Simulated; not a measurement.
# N8, PBE: a self-consistent calculation at fixed positions

Program: an electronic-structure code (development build), plane waves with its own PAW datasets. The cell matches entry 9008571 of the Crystallography Open Database, at 1.000 times its volume per atom.

## Input

Lengths are in Å, energies in eV and positions fractional. Keys for the starting density, mixing and convergence are left out.

```yaml
crystal:
  lattice:
    - [5.644, 0.0, 0.0]
    - [0.0, 5.644, 0.0]
    - [0.0, 0.0, 5.644]
  atoms:
    - { symbol: "N", position: [0.054, 0.054, 0.054] }
    - { symbol: "N", position: [0.446, 0.946, 0.554] }
    - { symbol: "N", position: [0.554, 0.446, 0.946] }
    - { symbol: "N", position: [0.946, 0.554, 0.446] }
    - { symbol: "N", position: [0.946, 0.946, 0.946] }
    - { symbol: "N", position: [0.554, 0.054, 0.446] }
    - { symbol: "N", position: [0.446, 0.554, 0.054] }
    - { symbol: "N", position: [0.054, 0.446, 0.554] }
kpoints:
  mp_grid: { grid: [3, 3, 3], shift: [0.0, 0.0, 0.0] }
magnetization:
  spin_polarized: false
scf:
  occupations: { method: fermi_dirac }
  lower_state_search: "off"
hamiltonian:
  pseudopotentials: { kind: paw }
  xc: pbe
basis:
  ecutwfc: 420
```

## Result

- Free energy: -3071.4819 eV per cell, -383.9352 eV per atom (its zero depends on the PAW datasets)
- Energy extrapolated to zero smearing: -3071.4819 eV per cell
- Valence electrons: 40
- k-points at the start of the run: 4
- Spin: not polarised

Electrons near each atom are the smooth valence density's integral over a sphere (radii in Å: N 1.02). The spheres may overlap, only waves up to 11 Å⁻¹ are summed, and the values aren't ionic charges.

| Atom | Electrons |
|---|---|
| N 1 | 5.70 |
| N 2 | 5.70 |
| N 3 | 5.70 |
| N 4 | 5.70 |
| N 5 | 5.70 |
| N 6 | 5.70 |
| N 7 | 5.70 |
| N 8 | 5.70 |

Long-wave Fourier components of the smooth valence density, as its integral over the cell times exp(-iG·r), in electrons:

| h k l | d, Å | Re | Im |
|---|---|---|---|
| 1 1 1 | 3.259 | 23.0 | 0.00 |
| 1 1 -1 | 3.259 | 23.0 | 0.00 |
| 1 -1 1 | 3.259 | 23.0 | 0.00 |
| 1 -1 -1 | 3.259 | 23.0 | 0.00 |
| 0 0 2 | 2.822 | 18.9 | 0.00 |
| 0 2 0 | 2.822 | 18.9 | 0.00 |
| 2 0 0 | 2.822 | 18.9 | 0.00 |
| 0 2 1 | 2.524 | -4.98 | 0.00 |
| 0 2 -1 | 2.524 | 4.98 | 0.00 |
| 1 0 2 | 2.524 | -4.98 | 0.00 |
| 1 0 -2 | 2.524 | 4.98 | 0.00 |
| 2 1 0 | 2.524 | -4.98 | 0.00 |
| 2 -1 0 | 2.524 | 4.98 | 0.00 |
| 1 1 2 | 2.304 | -4.11 | 0.00 |

This state isn't known to be the ground state.
